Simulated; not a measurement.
# Pb4Mg4Ba2, r2SCAN: a self-consistent calculation at fixed positions

Program: an electronic-structure code (development build), plane waves with its own PAW datasets. The cell is strained, with displaced atoms. It was generated, and needn't be a real material.

## Input

Lengths are in Å, energies in eV and positions fractional. Keys for the starting density, mixing and convergence are left out.

```yaml
crystal:
  lattice:
    - [5.020851, 0.058456, -0.135235]
    - [0.058456, 5.053762, 0.090147]
    - [-0.327539, 0.218335, 12.773475]
  atoms:
    - { symbol: Pb, position: [0.029131, 0.492984, 0.869402] }
    - { symbol: Pb, position: [0.493722, 0.999437, 0.13323] }
    - { symbol: Mg, position: [0.00785, 0.010765, 0.010377] }
    - { symbol: Mg, position: [0.485988, 0.503136, 6.6e-05] }
    - { symbol: Mg, position: [0.003375, 0.502562, 0.629845] }
    - { symbol: Mg, position: [0.482352, 0.985227, 0.374935] }
    - { symbol: Ba, position: [0.987831, 0.524193, 0.249155] }
    - { symbol: Ba, position: [0.489664, 0.001514, 0.741908] }
    - { symbol: Pb, position: [0.019045, 0.970351, 0.508999] }
    - { symbol: Pb, position: [0.50898, 0.498405, 0.498502] }
kpoints:
  mp_grid: { grid: [4, 4, 2], shift: [0.0, 0.0, 0.0] }
magnetization:
  spin_polarized: false
scf:
  occupations: { method: fermi_dirac }
  lower_state_search: "off"
hamiltonian:
  pseudopotentials: { kind: paw }
  xc: r2scan
basis:
  ecutwfc: 500
```

## Result

- Free energy: -67322.5441 eV per cell, -6732.2544 eV per atom (its zero depends on the PAW datasets)
- Energy extrapolated to zero smearing: -67322.5049 eV per cell
- Valence electrons: 116
- k-points at the start of the run: 20
- Spin: not polarised

Electrons near each atom are the smooth valence density's integral over a sphere (radii in Å: Pb 1.40, Mg 1.40, Ba 1.40). The spheres may overlap, only waves up to 11 Å⁻¹ are summed, and the values aren't ionic charges.

| Atom | Electrons |
|---|---|
| Pb 1 | 12.16 |
| Pb 2 | 12.18 |
| Mg 3 | 8.80 |
| Mg 4 | 8.81 |
| Mg 5 | 8.90 |
| Mg 6 | 8.86 |
| Ba 7 | 7.32 |
| Ba 8 | 7.32 |
| Pb 9 | 12.12 |
| Pb 10 | 12.11 |

Long-wave Fourier components of the smooth valence density, as its integral over the cell times exp(-iG·r), in electrons:

| h k l | d, Å | Re | Im |
|---|---|---|---|
| 0 0 1 | 12.754 | -3.22 | 0.04 |
| 0 0 2 | 6.377 | 24.2 | -3.09 |
| 0 1 0 | 5.050 | -0.15 | 2.92 |
| 1 0 0 | 5.015 | -0.17 | -5.36 |
| 0 1 1 | 4.754 | 1.21 | -18.8 |
| 1 0 -1 | 4.754 | -0.93 | -17.1 |
| 0 1 -1 | 4.639 | -2.09 | 12.5 |
| 1 0 1 | 4.585 | 2.03 | 14.4 |
| 0 0 3 | 4.251 | -7.23 | -0.25 |
| 1 0 -2 | 4.048 | -2.20 | -3.31 |
| 0 1 2 | 4.030 | -0.21 | -5.82 |
| 0 1 -2 | 3.892 | -0.16 | 6.60 |
| 1 0 2 | 3.844 | 1.51 | -0.26 |
| 1 1 0 | 3.603 | -8.76 | -0.51 |

This state isn't known to be the ground state.
